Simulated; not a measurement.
# Hg6Ge4Ta4, a composed functional: a self-consistent calculation at fixed positions

Program: an electronic-structure code (development build), plane waves with its own PAW datasets. The cell is a known structure type with other elements put in, then strained and with its atoms displaced. It was generated, and needn't be a real material.

## Input

Lengths are in Å, energies in eV and positions fractional. Keys for the starting density, mixing and convergence are left out.

```yaml
crystal:
  lattice:
    - [-4.336674, 4.262849, 4.085239]
    - [4.221436, -4.316769, 4.023923]
    - [4.326466, 4.306561, -4.13916]
  atoms:
    - { symbol: Hg, position: [0.252722, 0.547408, 0.321569] }
    - { symbol: Hg, position: [0.769981, 0.936673, 0.198599] }
    - { symbol: Hg, position: [0.288024, 0.23417, 0.527507] }
    - { symbol: Hg, position: [0.221975, 0.753699, 0.960422] }
    - { symbol: Hg, position: [0.548791, 0.299217, 0.24418] }
    - { symbol: Hg, position: [0.939874, 0.177513, 0.748183] }
    - { symbol: Ge, position: [0.526971, 0.531005, 0.526681] }
    - { symbol: Ge, position: [0.510283, 0.982016, 0.953199] }
    - { symbol: Ge, position: [0.905475, 0.463471, 0.975087] }
    - { symbol: Ge, position: [0.014565, 0.960114, 0.506494] }
    - { symbol: Ta, position: [0.027307, 0.037908, 0.012685] }
    - { symbol: Ta, position: [0.522091, 0.995763, 0.476279] }
    - { symbol: Ta, position: [0.50173, 0.485353, 0.030481] }
    - { symbol: Ta, position: [0.022299, 0.503909, 0.501702] }
kpoints:
  mp_grid: { grid: [3, 3, 3], shift: [0.0, 0.5, 0.5] }
magnetization:
  spin_polarized: false
scf:
  occupations: { method: gaussian, width: 0.0295 }
  lower_state_search: "off"
hamiltonian:
  pseudopotentials: { kind: paw }
  xc: { exchange: r2scan, correlation: pbe }
basis:
  ecutwfc: 500
```

## Result

- Free energy: -139909.7315 eV per cell, -9993.5522 eV per atom (its zero depends on the PAW datasets)
- Energy extrapolated to zero smearing: -139909.7295 eV per cell
- Valence electrons: 228
- k-points at the start of the run: 14
- Spin: not polarised

Electrons near each atom are the smooth valence density's integral over a sphere (radii in Å: Hg 1.40, Ge 1.40, Ta 1.40). The spheres may overlap, only waves up to 11 Å⁻¹ are summed, and the values aren't ionic charges.

| Atom | Electrons |
|---|---|
| Hg 1 | 19.27 |
| Hg 2 | 19.09 |
| Hg 3 | 19.27 |
| Hg 4 | 19.09 |
| Hg 5 | 19.19 |
| Hg 6 | 19.21 |
| Ge 7 | 13.80 |
| Ge 8 | 13.47 |
| Ge 9 | 12.99 |
| Ge 10 | 13.69 |
| Ta 11 | 10.98 |
| Ta 12 | 10.95 |
| Ta 13 | 10.99 |
| Ta 14 | 10.93 |

Long-wave Fourier components of the smooth valence density, as its integral over the cell times exp(-iG·r), in electrons:

| h k l | d, Å | Re | Im |
|---|---|---|---|
| 1 -1 0 | 6.059 | 5.10 | 19.1 |
| 0 0 1 | 6.043 | -2.51 | -21.3 |
| 1 0 -1 | 5.964 | -0.19 | -12.1 |
| 0 1 -1 | 5.927 | 2.71 | 9.76 |
| 1 0 0 | 5.851 | -1.74 | -15.5 |
| 0 1 0 | 5.801 | 3.74 | -19.0 |
| 1 -1 1 | 4.284 | -35.8 | -9.53 |
| 1 -1 -1 | 4.273 | -29.9 | 5.11 |
| 1 1 -1 | 4.053 | -30.6 | -12.4 |
| 1 0 -2 | 3.497 | -20.5 | -31.4 |
| 0 1 -2 | 3.492 | 9.27 | 28.3 |
| 2 -1 -1 | 3.487 | -13.5 | 30.1 |
| 2 -1 0 | 3.467 | -7.09 | 25.6 |
| 1 -2 1 | 3.465 | -16.8 | -18.9 |

This state isn't known to be the ground state.
